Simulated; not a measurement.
# IRuO4Bi2, PBE: a self-consistent calculation at fixed positions

Program: an electronic-structure code (development build), plane waves with its own PAW datasets. The cell is a known structure type with other elements put in, then strained and with its atoms displaced. It was generated, and needn't be a real material.

## Input

Lengths are in Å, energies in eV and positions fractional. Keys for the starting density, mixing and convergence are left out.

```yaml
crystal:
  lattice:
    - [3.788133, 0.040363, 0.029776]
    - [0.040363, 3.879437, -0.097703]
    - [0.070391, -0.23097, 9.188068]
  atoms:
    - { symbol: I, position: [0.985933, 0.995847, 0.501701] }
    - { symbol: Ru, position: [0.029871, 0.997875, 0.998846] }
    - { symbol: O, position: [0.508925, 0.999673, 0.838758] }
    - { symbol: O, position: [0.986296, 0.507271, 0.859627] }
    - { symbol: O, position: [0.485349, 0.997621, 0.152578] }
    - { symbol: O, position: [0.975723, 0.494421, 0.150346] }
    - { symbol: Bi, position: [0.489379, 0.525651, 0.733765] }
    - { symbol: Bi, position: [0.521031, 0.485324, 0.273991] }
kpoints:
  mp_grid: { grid: [5, 5, 2], shift: [0.5, 0.5, 0.5] }
magnetization:
  spin_polarized: false
scf:
  occupations: { method: fermi_dirac, width: 0.0175 }
  lower_state_search: "off"
hamiltonian:
  pseudopotentials: { kind: paw }
  xc: pbe
basis:
  ecutwfc: 420
```

## Result

- Free energy: -40449.2916 eV per cell, -5056.1615 eV per atom (its zero depends on the PAW datasets)
- Energy extrapolated to zero smearing: -40449.2898 eV per cell
- Valence electrons: 87
- k-points at the start of the run: 25
- Spin: not polarised

Electrons near each atom are the smooth valence density's integral over a sphere (radii in Å: I 1.40, Ru 1.40, O 0.95, Bi 1.40). The spheres may overlap, only waves up to 11 Å⁻¹ are summed, and the values aren't ionic charges.

| Atom | Electrons |
|---|---|
| I 1 | 15.17 |
| Ru 2 | 14.56 |
| O 3 | 5.66 |
| O 4 | 5.61 |
| O 5 | 5.60 |
| O 6 | 5.63 |
| Bi 7 | 12.90 |
| Bi 8 | 12.87 |

Long-wave Fourier components of the smooth valence density, as its integral over the cell times exp(-iG·r), in electrons:

| h k l | d, Å | Re | Im |
|---|---|---|---|
| 0 0 1 | 9.178 | 9.18 | 0.31 |
| 0 0 2 | 4.589 | -2.01 | 0.85 |
| 0 1 0 | 3.875 | 4.32 | 1.27 |
| 1 0 0 | 3.787 | 3.94 | 0.56 |
| 0 1 -1 | 3.636 | 3.73 | -0.68 |
| 1 0 1 | 3.521 | 3.57 | -2.79 |
| 0 1 1 | 3.507 | -1.31 | 0.49 |
| 1 0 -1 | 3.481 | 0.69 | -2.27 |
| 0 0 3 | 3.059 | -11.7 | 0.14 |
| 0 1 -2 | 3.037 | 33.7 | 0.99 |
| 1 0 2 | 2.945 | 34.4 | -1.99 |
| 1 0 -2 | 2.898 | 35.2 | -1.08 |
| 0 1 2 | 2.890 | 32.4 | -1.23 |
| 1 1 0 | 2.738 | 15.4 | -2.57 |

This state isn't known to be the ground state.
